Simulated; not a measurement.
# LaBi2O4I, a composed functional: a self-consistent calculation at fixed positions

Program: an electronic-structure code (development build), plane waves with its own PAW datasets. The cell is strained, with displaced atoms. It was generated, and needn't be a real material.

## Input

Lengths are in Å, energies in eV and positions fractional. Keys for the starting density, mixing and convergence are left out.

```yaml
crystal:
  lattice:
    - [3.945295, -0.040923, 0.044517]
    - [-0.040923, 4.163608, 0.180189]
    - [0.107437, 0.434869, 10.10857]
  atoms:
    - { symbol: La, position: [0.965962, 0.002058, 0.02906] }
    - { symbol: Bi, position: [0.487111, 0.491538, 0.72775] }
    - { symbol: Bi, position: [0.517215, 0.54629, 0.275415] }
    - { symbol: O, position: [0.442562, 0.027046, 0.865384] }
    - { symbol: O, position: [0.934523, 0.48434, 0.858036] }
    - { symbol: O, position: [0.47899, 0.00208, 0.179149] }
    - { symbol: O, position: [0.994611, 0.467023, 0.153876] }
    - { symbol: I, position: [0.908729, 0.967076, 0.490297] }
kpoints:
  mp_grid: { grid: [5, 4, 2], shift: [0.5, 0.0, 0.0] }
magnetization:
  spin_polarized: false
scf:
  occupations: { method: methfessel_paxton, width: 0.0572 }
  lower_state_search: "off"
hamiltonian:
  pseudopotentials: { kind: paw }
  xc:
    exchange: { pbe: { weight: 1.0, kappa: 0.678, mu: 0.2163 } }
    correlation: lyp
basis:
  ecutwfc: 420
```

## Result

- Free energy: -40753.8921 eV per cell, -5094.2365 eV per atom (its zero depends on the PAW datasets)
- Energy extrapolated to zero smearing: -40753.8921 eV per cell
- Valence electrons: 82
- k-points at the start of the run: 22
- Spin: not polarised

Electrons near each atom are the smooth valence density's integral over a sphere (radii in Å: La 1.40, Bi 1.40, O 0.95, I 1.40). The spheres may overlap, only waves up to 11 Å⁻¹ are summed, and the values aren't ionic charges.

| Atom | Electrons |
|---|---|
| La 1 | 8.21 |
| Bi 2 | 12.58 |
| Bi 3 | 12.73 |
| O 4 | 5.57 |
| O 5 | 5.57 |
| O 6 | 5.71 |
| O 7 | 5.65 |
| I 8 | 15.14 |

Long-wave Fourier components of the smooth valence density, as the integral over the cell of the density times exp(-iG·r), in electrons:

| h k l | d, Å | Re | Im |
|---|---|---|---|
| 0 0 1 | 10.078 | 2.98 | -3.84 |
| 0 0 2 | 5.039 | -8.48 | 1.08 |
| 0 1 0 | 4.151 | -1.16 | 2.35 |
| 0 1 1 | 3.961 | -0.30 | -7.47 |
| 1 0 0 | 3.944 | -3.52 | 7.94 |
| 0 1 -1 | 3.727 | -7.17 | -1.59 |
| 1 0 1 | 3.702 | 0.39 | -6.61 |
| 1 0 -1 | 3.644 | -2.96 | -4.22 |
| 0 0 3 | 3.359 | -17.0 | 0.18 |
| 0 1 2 | 3.349 | 29.7 | 1.00 |
| 1 0 2 | 3.141 | 27.9 | 4.84 |
| 0 1 -2 | 3.076 | 28.9 | 0.69 |
| 1 0 -2 | 3.071 | 29.9 | 8.05 |
| 1 -1 0 | 2.891 | 11.0 | 2.46 |

This state isn't known to be the ground state.
